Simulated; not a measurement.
# Pd2DySi2, PBEsol +U: a self-consistent calculation at fixed positions

Program: an electronic-structure code (development build), plane waves with its own PAW datasets. The cell is a known structure type with other elements put in, at an estimated volume. It was generated, and needn't be a real material.

## Input

Lengths are in Å, energies in eV and positions fractional. Keys for the starting density, mixing and convergence are left out.

```yaml
crystal:
  lattice:
    - [0.0, 4.17881118, 0.0]
    - [4.17881118, 0.0, 0.0]
    - [2.08940609, 2.08940609, -5.02726398]
  atoms:
    - { symbol: Pd, position: [0.75, 0.25, 0.5] }
    - { symbol: Pd, position: [0.25, 0.75, 0.5] }
    - { symbol: Dy, position: [0.0, 0.0, 0.0] }
    - { symbol: Si, position: [0.3881, 0.3881, 0.2238] }
    - { symbol: Si, position: [0.6119, 0.6119, 0.7762] }
kpoints:
  mp_grid: { grid: [5, 5, 4], shift: [0.5, 0.5, 0.5] }
magnetization:
  spin_polarized: false
scf:
  occupations: { method: fermi_dirac }
hamiltonian:
  pseudopotentials: { kind: paw }
  xc: pbesol
  hubbard:
    projectors: all-electron-ortho-atomic
    sites:
      - { species: Dy, l: f, u_eff: 4.61 }
      - { species: Pd, l: d, u_eff: 2.41 }
basis:
  ecutwfc: 420
```

## Result

- Free energy: -25550.1551 eV per cell, -5110.0310 eV per atom (its zero depends on the PAW datasets)
- Energy extrapolated to zero smearing: -25550.1073 eV per cell
- Valence electrons: 64
- k-points at the start of the run: 30
- Spin: not polarised

Electrons near each atom are the smooth valence density's integral over a sphere (radii in Å: Pd 1.40, Dy 1.40, Si 1.40). The spheres may overlap, only waves up to 11 Å⁻¹ are summed, and the values aren't ionic charges.

| Atom | Electrons |
|---|---|
| Pd 1 | 17.50 |
| Pd 2 | 17.50 |
| Dy 3 | 17.91 |
| Si 4 | 3.60 |
| Si 5 | 3.60 |

Eigenvalues of the Hubbard occupation matrices (for one spin):

- Pd 1 4d: 0.93 0.93 0.94 0.94 0.95
- Pd 2 4d: 0.93 0.93 0.94 0.94 0.95
- Dy 3 4f: 0.00 0.00 0.95 0.98 0.98 0.99 0.99

Long-wave Fourier components of the smooth valence density, as its integral over the cell times exp(-iG·r), in electrons:

| h k l | d, Å | Re | Im |
|---|---|---|---|
| 0 0 1 | 5.027 | -13.2 | 0.00 |
| 0 1 0 | 3.859 | 12.0 | 0.00 |
| 0 1 1 | 3.859 | 12.0 | 0.00 |
| 1 0 0 | 3.859 | 12.0 | 0.00 |
| 1 0 1 | 3.859 | 12.0 | 0.00 |
| 1 -1 0 | 2.955 | -8.47 | 0.00 |
| 1 1 1 | 2.955 | -8.47 | 0.00 |
| 0 1 2 | 2.615 | 12.0 | 0.00 |
| 1 0 2 | 2.615 | 12.0 | 0.00 |
| 0 1 -1 | 2.615 | 12.0 | 0.00 |
| 1 0 -1 | 2.615 | 12.0 | 0.00 |
| 1 1 2 | 2.547 | 31.5 | 0.00 |
| 1 -1 1 | 2.547 | 31.5 | 0.00 |
| 1 -1 -1 | 2.547 | 31.5 | 0.00 |

This state isn't known to be the ground state.
